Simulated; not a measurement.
# MgC2O2, r2SCANh: a self-consistent calculation at fixed positions

Program: an electronic-structure code (development build), plane waves with its own PAW datasets. The system is an isolated atom, molecule or cluster in a periodic box.

## Input

Lengths are in Å, energies in eV and positions fractional. Keys for the starting density, mixing and convergence are left out.

```yaml
crystal:
  lattice:
    - [15.28215, 0.0, 0.0]
    - [0.0, 10.520136, 0.0]
    - [0.0, 0.0, 10.428048]
  atoms:
    - { symbol: Mg, position: [0.50241434, 0.497337067, 0.501957255] }
    - { symbol: C, position: [0.376677876, 0.46675014, 0.523242481] }
    - { symbol: O, position: [0.305537755, 0.44384158, 0.552238927] }
    - { symbol: C, position: [0.622042767, 0.536287965, 0.46080703] }
    - { symbol: O, position: [0.694462245, 0.55615842, 0.447761073] }
kpoints:
  mp_grid: { grid: [1, 1, 1], shift: [0, 0, 0] }
magnetization:
  spin_polarized: false
scf:
  occupations: { method: fermi_dirac }
hamiltonian:
  pseudopotentials: { kind: paw }
  xc: r2scanh
basis:
  ecutwfc: 500
```

## Result

- Free energy: -3559.3715 eV per cell, -711.8743 eV per atom (its zero depends on the PAW datasets)
- Valence electrons: 30
- k-points at the start of the run: 1
- Spin: not polarised

Electrons near each atom are the smooth valence density's integral over a sphere (radii in Å: Mg 1.40, C 1.06, O 0.95). The spheres may overlap, only waves up to 11 Å⁻¹ are summed, and the values aren't ionic charges.

| Atom | Electrons |
|---|---|
| Mg 1 | 9.34 |
| C 2 | 4.80 |
| O 3 | 5.99 |
| C 4 | 4.92 |
| O 5 | 6.02 |

Long-wave Fourier components of the smooth valence density, as its integral over the cell times exp(-iG·r), in electrons:

| h k l | d, Å | Re | Im |
|---|---|---|---|
| 1 0 0 | 15.282 | -19.3 | 0.12 |
| 0 1 0 | 10.520 | -28.0 | -0.12 |
| 0 0 1 | 10.428 | -27.9 | -0.20 |
| 1 1 0 | 8.665 | 13.3 | 0.02 |
| 1 -1 0 | 8.665 | 23.1 | -0.23 |
| 1 0 1 | 8.614 | 22.6 | 0.03 |
| 1 0 -1 | 8.614 | 13.6 | -0.17 |
| 2 0 0 | 7.641 | 0.45 | -0.29 |
| 0 1 1 | 7.406 | 27.9 | 0.32 |
| 0 1 -1 | 7.406 | 24.4 | -0.06 |
| 1 1 1 | 6.665 | -17.6 | -0.11 |
| 1 1 -1 | 6.665 | -7.73 | -0.05 |
| 1 -1 1 | 6.665 | -25.0 | 0.04 |
| 1 -1 -1 | 6.665 | -18.4 | 0.35 |

This state isn't known to be the ground state.
